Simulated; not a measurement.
# N2W2, PBEsol with spin-orbit coupling: a self-consistent calculation at fixed positions

Program: an electronic-structure code (development build), plane waves with its own PAW datasets. The cell matches entry 1538664 of the Crystallography Open Database, at 0.972 times its volume per atom.

## Input

Lengths are in Å, energies in eV and positions fractional. Keys for the starting density, mixing and convergence are left out.

```yaml
crystal:
  lattice:
    - [2.0453661, 4.0907322, 2.0453661]
    - [2.0453661, 0.0, 2.0453661]
    - [-2.0453661, 0.0, 2.0453661]
  atoms:
    - { symbol: "N", position: [0.0, 0.5, 0.5] }
    - { symbol: "N", position: [0.5, 0.5, 0.0] }
    - { symbol: W, position: [0.0, 0.0, 0.0], spin: 1, spin_axis: [-0.70711, 0.0, 0.70711] }
    - { symbol: W, position: [0.5, 0.0, 0.5], spin: 1, spin_axis: [-0.70711, 0.0, 0.70711] }
kpoints:
  mp_grid: { grid: [5, 7, 6], shift: [0.5, 0.5, 0.5] }
magnetization:
  noncollinear: true
  spin_orbit: true
scf:
  occupations: { method: fermi_dirac }
hamiltonian:
  pseudopotentials: { kind: paw_fr }
  xc: pbesol
basis:
  ecutwfc: 420
```

## Result

- Free energy: -21316.4401 eV per cell, -5329.1100 eV per atom (its zero depends on the PAW datasets)
- Energy extrapolated to zero smearing: -21316.4035 eV per cell
- Valence electrons: 38
- k-points at the start of the run: 54
- Spin: spinor wavefunctions, with every site's spin moment under 0.01 μB

Electrons near each atom are the smooth valence density's integral over a sphere (radii in Å: N 1.02, W 1.40). The spheres may overlap, only waves up to 11 Å⁻¹ are summed, and the values aren't ionic charges.

| Atom | Electrons |
|---|---|
| N 1 | 5.50 |
| N 2 | 5.50 |
| W 3 | 13.72 |
| W 4 | 13.72 |

Long-wave Fourier components of the smooth valence density, as its integral over the cell times exp(-iG·r), in electrons:

| h k l | d, Å | Re | Im |
|---|---|---|---|
| 0 1 0 | 2.362 | 5.32 | 0.00 |
| 1 0 1 | 2.362 | 5.32 | 0.00 |
| 1 0 -1 | 2.362 | 5.32 | 0.00 |
| 2 1 0 | 2.362 | 5.33 | 0.00 |
| 1 1 -1 | 2.045 | 12.6 | 0.00 |
| 1 1 1 | 2.045 | 12.6 | 0.00 |
| 2 0 0 | 2.045 | 12.5 | 0.00 |
| 1 -1 1 | 1.446 | 5.12 | 0.00 |
| 2 2 0 | 1.446 | 5.11 | 0.00 |
| 0 0 2 | 1.446 | 5.10 | 0.00 |
| 1 -1 -1 | 1.446 | 5.12 | 0.00 |
| 3 1 1 | 1.446 | 5.12 | 0.00 |
| 3 1 -1 | 1.446 | 5.12 | 0.00 |
| 1 2 -1 | 1.233 | 0.35 | 0.00 |

This state isn't known to be the ground state.
